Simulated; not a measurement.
# Si2Ru2Sm2, PBE +U: a self-consistent calculation at fixed positions

Program: an electronic-structure code (development build), plane waves with its own PAW datasets. The cell matches entry 1536476 of the Crystallography Open Database, at 1.013 times its volume per atom.

## Input

Lengths are in Å, energies in eV and positions fractional. Keys for the starting density, mixing and convergence are left out.

```yaml
crystal:
  lattice:
    - [4.20111478, 0.0, 0.0]
    - [0.0, 4.20111478, 0.0]
    - [0.0, 0.0, 6.7149542]
  atoms:
    - { symbol: Si, position: [0.25, 0.25, 0.175] }
    - { symbol: Si, position: [0.75, 0.75, 0.825] }
    - { symbol: Ru, position: [0.75, 0.25, 0.0] }
    - { symbol: Ru, position: [0.25, 0.75, 0.0] }
    - { symbol: Sm, position: [0.25, 0.25, 0.679] }
    - { symbol: Sm, position: [0.75, 0.75, 0.321] }
kpoints:
  mp_grid: { grid: [4, 4, 3], shift: [0.5, 0.5, 0.0] }
magnetization:
  spin_polarized: true
scf:
  occupations: { method: gaussian, width: 0.0445 }
hamiltonian:
  pseudopotentials: { kind: paw }
  xc: pbe
  hubbard:
    projectors: all-electron-ortho-atomic
    sites: [{ species: Sm, l: f, u_eff: 6.13 }]
basis:
  ecutwfc: 420
```

## Result

- Free energy: -29520.2123 eV per cell, -4920.0354 eV per atom (its zero depends on the PAW datasets)
- Energy extrapolated to zero smearing: -29520.2088 eV per cell
- Valence electrons: 72
- k-points at the start of the run: 24 (the crystal's symmetry wasn't imposed)
- Spin: collinear
- Total spin moment of the cell: about 12.2 μB

Electrons near each atom are the smooth valence density's integral over a sphere (radii in Å: Si 1.40, Ru 1.40, Sm 1.40). The spheres may overlap, only waves up to 11 Å⁻¹ are summed, and the values aren't ionic charges. The spin moments are the program's own, from other spheres that don't overlap.

| Atom | Electrons | Spin moment, μB |
|---|---|---|
| Si 1 | 3.86 | -0.02 |
| Si 2 | 3.86 | -0.02 |
| Ru 3 | 15.51 | -0.08 |
| Ru 4 | 15.51 | -0.08 |
| Sm 5 | 13.95 | 5.86 |
| Sm 6 | 13.95 | 5.86 |

Long-wave Fourier components of the smooth valence density, as its integral over the cell times exp(-iG·r), in electrons:

| h k l | d, Å | Re | Im |
|---|---|---|---|
| 0 0 1 | 6.715 | 19.8 | 0.00 |
| 0 1 1 | 3.562 | 15.5 | 0.00 |
| 0 1 -1 | 3.562 | -15.5 | 0.00 |
| 1 0 1 | 3.562 | 15.5 | 0.00 |
| 1 0 -1 | 3.562 | -15.5 | 0.00 |
| 0 0 2 | 3.357 | 7.15 | 0.00 |
| 1 1 0 | 2.971 | -0.55 | 0.00 |
| 1 -1 0 | 2.971 | 0.59 | 0.00 |
| 1 1 1 | 2.717 | 23.8 | 0.00 |
| 1 1 -1 | 2.717 | 23.8 | 0.00 |
| 1 -1 1 | 2.717 | -23.9 | 0.00 |
| 1 -1 -1 | 2.717 | -23.9 | 0.00 |
| 0 1 2 | 2.623 | -13.1 | 0.00 |
| 0 1 -2 | 2.623 | 13.1 | 0.00 |

This state isn't known to be the ground state. An open f shell has many self-consistent states, and a run often ends in a higher one.
